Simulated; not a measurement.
# Y3BrGe, PBE: a self-consistent calculation at fixed positions

Program: an electronic-structure code (development build), plane waves with its own PAW datasets. The cell is a known structure type with other elements put in, at an estimated volume. It was generated, and needn't be a real material.

## Input

Lengths are in Å, energies in eV and positions fractional. Keys for the starting density, mixing and convergence are left out.

```yaml
crystal:
  lattice:
    - [3.734082, 2.155869, 3.16]
    - [-3.734082, 2.155869, 3.16]
    - [0.0, -4.311747, 3.16]
  atoms:
    - { symbol: "Y", position: [0.50693, 0.99874, 0.50693] }
    - { symbol: "Y", position: [0.50693, 0.50693, 0.99874] }
    - { symbol: "Y", position: [0.99874, 0.50693, 0.50693] }
    - { symbol: Br, position: [0.01, 0.01, 0.01] }
    - { symbol: Ge, position: [0.53943, 0.53943, 0.53943] }
kpoints:
  mp_grid: { grid: [4, 4, 4], shift: [0.5, 0.5, 0.5] }
magnetization:
  spin_polarized: false
scf:
  occupations: { method: fermi_dirac }
  lower_state_search: "off"
hamiltonian:
  pseudopotentials: { kind: paw }
  xc: pbe
basis:
  ecutwfc: 420
```

## Result

- Free energy: -18624.2346 eV per cell, -3724.8469 eV per atom (its zero depends on the PAW datasets)
- Energy extrapolated to zero smearing: -18624.1224 eV per cell
- Valence electrons: 54
- k-points at the start of the run: 10
- Spin: not polarised

Electrons near each atom are the smooth valence density's integral over a sphere (radii in Å: Y 1.40, Br 1.40, Ge 1.40). The spheres may overlap, only waves up to 11 Å⁻¹ are summed, and the values aren't ionic charges.

| Atom | Electrons |
|---|---|
| Y 1 | 8.93 |
| Y 2 | 8.93 |
| Y 3 | 8.93 |
| Br 4 | 5.89 |
| Ge 5 | 13.63 |

Long-wave Fourier components of the smooth valence density, as its integral over the cell times exp(-iG·r), in electrons:

| h k l | d, Å | Re | Im |
|---|---|---|---|
| 0 1 0 | 5.343 | -15.0 | 3.52 |
| 0 0 1 | 5.343 | -15.0 | 3.52 |
| 1 0 0 | 5.343 | -15.0 | 3.52 |
| 0 1 1 | 3.823 | 7.20 | -5.93 |
| 1 0 1 | 3.823 | 7.20 | -5.93 |
| 1 1 0 | 3.823 | 7.20 | -5.93 |
| 0 1 -1 | 3.734 | 8.56 | 0.00 |
| 1 0 -1 | 3.734 | 8.56 | 0.00 |
| 1 -1 0 | 3.734 | 8.56 | 0.00 |
| 1 1 1 | 3.160 | 12.2 | 4.96 |
| 1 1 -1 | 3.061 | 9.37 | 1.83 |
| 1 -1 1 | 3.061 | 9.37 | 1.83 |
| 1 -1 -1 | 3.061 | 9.37 | -1.83 |
| 0 2 0 | 2.671 | 23.7 | -5.36 |

This state isn't known to be the ground state.
